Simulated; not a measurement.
# C2V6Re2, PBE: a self-consistent calculation at fixed positions

Program: an electronic-structure code (development build), plane waves with its own PAW datasets. The cell is a known structure type with other elements put in, at an estimated volume. It was generated, and needn't be a real material.

## Input

Lengths are in Å, energies in eV and positions fractional. Keys for the starting density, mixing and convergence are left out.

```yaml
crystal:
  lattice:
    - [2.994391, 0.0, 0.0]
    - [1.497196, -4.853441, 0.0]
    - [0.0, 0.0, -7.370147]
  atoms:
    - { symbol: C, position: [0.5, 0.0, 0.0] }
    - { symbol: C, position: [0.5, 0.0, 0.5] }
    - { symbol: V, position: [0.1283, 0.7434, 0.948] }
    - { symbol: V, position: [0.8717, 0.2566, 0.448] }
    - { symbol: V, position: [0.8717, 0.2566, 0.052] }
    - { symbol: V, position: [0.1283, 0.7434, 0.552] }
    - { symbol: Re, position: [0.756, 0.488, 0.75] }
    - { symbol: Re, position: [0.244, 0.512, 0.25] }
    - { symbol: V, position: [0.452, 0.096, 0.75] }
    - { symbol: V, position: [0.548, 0.904, 0.25] }
kpoints:
  mp_grid: { grid: [6, 4, 3], shift: [0.5, 0.0, 0.0] }
magnetization:
  spin_polarized: false
scf:
  occupations: { method: fermi_dirac }
  lower_state_search: "off"
hamiltonian:
  pseudopotentials: { kind: paw }
  xc: pbe
basis:
  ecutwfc: 420
```

## Result

- Free energy: -39711.7614 eV per cell, -3971.1761 eV per atom (its zero depends on the PAW datasets)
- Energy extrapolated to zero smearing: -39711.6632 eV per cell
- Valence electrons: 116
- k-points at the start of the run: 24
- Spin: not polarised

Electrons near each atom are the smooth valence density's integral over a sphere (radii in Å: C 1.06, V 1.40, Re 1.40). The spheres may overlap, only waves up to 11 Å⁻¹ are summed, and the values aren't ionic charges.

| Atom | Electrons |
|---|---|
| C 1 | 4.39 |
| C 2 | 4.39 |
| V 3 | 13.30 |
| V 4 | 13.30 |
| V 5 | 13.30 |
| V 6 | 13.30 |
| Re 7 | 14.41 |
| Re 8 | 14.41 |
| V 9 | 13.41 |
| V 10 | 13.41 |

Long-wave Fourier components of the smooth valence density, as its integral over the cell times exp(-iG·r), in electrons:

| h k l | d, Å | Re | Im |
|---|---|---|---|
| 0 1 0 | 4.853 | -0.94 | 0.00 |
| 0 1 1 | 4.053 | 0.16 | 0.00 |
| 0 1 -1 | 4.053 | -0.16 | 0.00 |
| 0 0 2 | 3.685 | -3.04 | 0.00 |
| 0 1 2 | 2.935 | 6.14 | 0.00 |
| 0 1 -2 | 2.935 | 6.14 | 0.00 |
| 1 0 0 | 2.861 | 3.05 | 0.00 |
| 1 1 0 | 2.861 | 3.05 | 0.00 |
| 1 0 1 | 2.667 | -2.82 | 0.00 |
| 1 0 -1 | 2.667 | 2.82 | 0.00 |
| 1 1 1 | 2.667 | 2.82 | 0.00 |
| 1 1 -1 | 2.667 | -2.82 | 0.00 |
| 0 2 0 | 2.427 | -6.70 | 0.00 |
| 0 2 1 | 2.305 | 11.4 | 0.00 |

This state isn't known to be the ground state.
